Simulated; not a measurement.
# Se2Cu3Cl2O6Be, r2SCAN: a self-consistent calculation at fixed positions

Program: an electronic-structure code (development build), plane waves with its own PAW datasets. The cell is a crystal's, with a point defect. It was generated, and needn't be a real material.

## Input

Lengths are in Å, energies in eV and positions fractional. Keys for the starting density, mixing and convergence are left out.

```yaml
crystal:
  lattice:
    - [4.527151, 3.263502, 0.038199]
    - [4.442017, -3.141161, 0.11093]
    - [2.514381, 0.119143, -7.016952]
  atoms:
    - { symbol: Se, position: [0.849781, 0.823691, 0.740411] }
    - { symbol: Se, position: [0.124749, 0.151964, 0.273262] }
    - { symbol: Cu, position: [0.99564, 0.035502, 0.003536] }
    - { symbol: Cu, position: [0.441446, 0.433208, 0.800449] }
    - { symbol: Cu, position: [0.580944, 0.553765, 0.19861] }
    - { symbol: Cl, position: [0.295181, 0.257473, 0.646799] }
    - { symbol: Cl, position: [0.728124, 0.707359, 0.375684] }
    - { symbol: O, position: [0.740327, 0.10132, 0.850281] }
    - { symbol: O, position: [0.870071, 0.254483, 0.157978] }
    - { symbol: O, position: [0.226573, 0.931327, 0.149417] }
    - { symbol: O, position: [0.094975, 0.701493, 0.871367] }
    - { symbol: O, position: [0.344849, 0.362103, 0.123509] }
    - { symbol: O, position: [0.636477, 0.658386, 0.904694] }
    - { symbol: Be, position: [0.836501, 0.241653, 0.473084] }
kpoints:
  mp_grid: { grid: [4, 4, 3], shift: [0.5, 0.0, 0.0] }
magnetization:
  spin_polarized: false
scf:
  occupations: { method: fermi_dirac }
  lower_state_search: "off"
hamiltonian:
  pseudopotentials: { kind: paw }
  xc: r2scan
basis:
  ecutwfc: 500
```

## Result

- Free energy: -36510.1642 eV per cell, -2607.8689 eV per atom (its zero depends on the PAW datasets)
- Energy extrapolated to zero smearing: -36510.0954 eV per cell
- Valence electrons: 141
- k-points at the start of the run: 24
- Spin: not polarised

Electrons near each atom are the smooth valence density's integral over a sphere (radii in Å: Se 1.40, Cu 1.40, Cl 1.28, O 0.95, Be 1.31). The spheres may overlap, only waves up to 11 Å⁻¹ are summed, and the values aren't ionic charges.

| Atom | Electrons |
|---|---|
| Se 1 | 16.31 |
| Se 2 | 17.18 |
| Cu 3 | 19.75 |
| Cu 4 | 18.66 |
| Cu 5 | 18.77 |
| Cl 6 | 6.29 |
| Cl 7 | 6.26 |
| O 8 | 5.76 |
| O 9 | 5.92 |
| O 10 | 6.01 |
| O 11 | 5.72 |
| O 12 | 5.56 |
| O 13 | 5.70 |
| Be 14 | 1.89 |

Long-wave Fourier components of the smooth valence density, as its integral over the cell times exp(-iG·r), in electrons:

| h k l | d, Å | Re | Im |
|---|---|---|---|
| 0 0 1 | 7.056 | 39.3 | -1.33 |
| 1 0 0 | 5.156 | 3.95 | 5.63 |
| 0 1 0 | 5.069 | -1.99 | -6.08 |
| 1 0 1 | 4.666 | -0.32 | -3.60 |
| 0 1 1 | 4.502 | -6.65 | -3.21 |
| 1 1 1 | 4.299 | -23.2 | -6.52 |
| 1 1 0 | 4.246 | 29.8 | -4.46 |
| 0 1 -1 | 3.816 | 16.7 | -0.56 |
| 1 0 -1 | 3.794 | 12.8 | 4.86 |
| 0 0 2 | 3.528 | -35.9 | 1.62 |
| 1 1 2 | 3.281 | -9.08 | -4.57 |
| 1 0 2 | 3.255 | 13.7 | -0.20 |
| 1 1 -1 | 3.211 | 79.4 | 4.35 |
| 1 -1 0 | 3.201 | 70.7 | -0.20 |

This state isn't known to be the ground state.
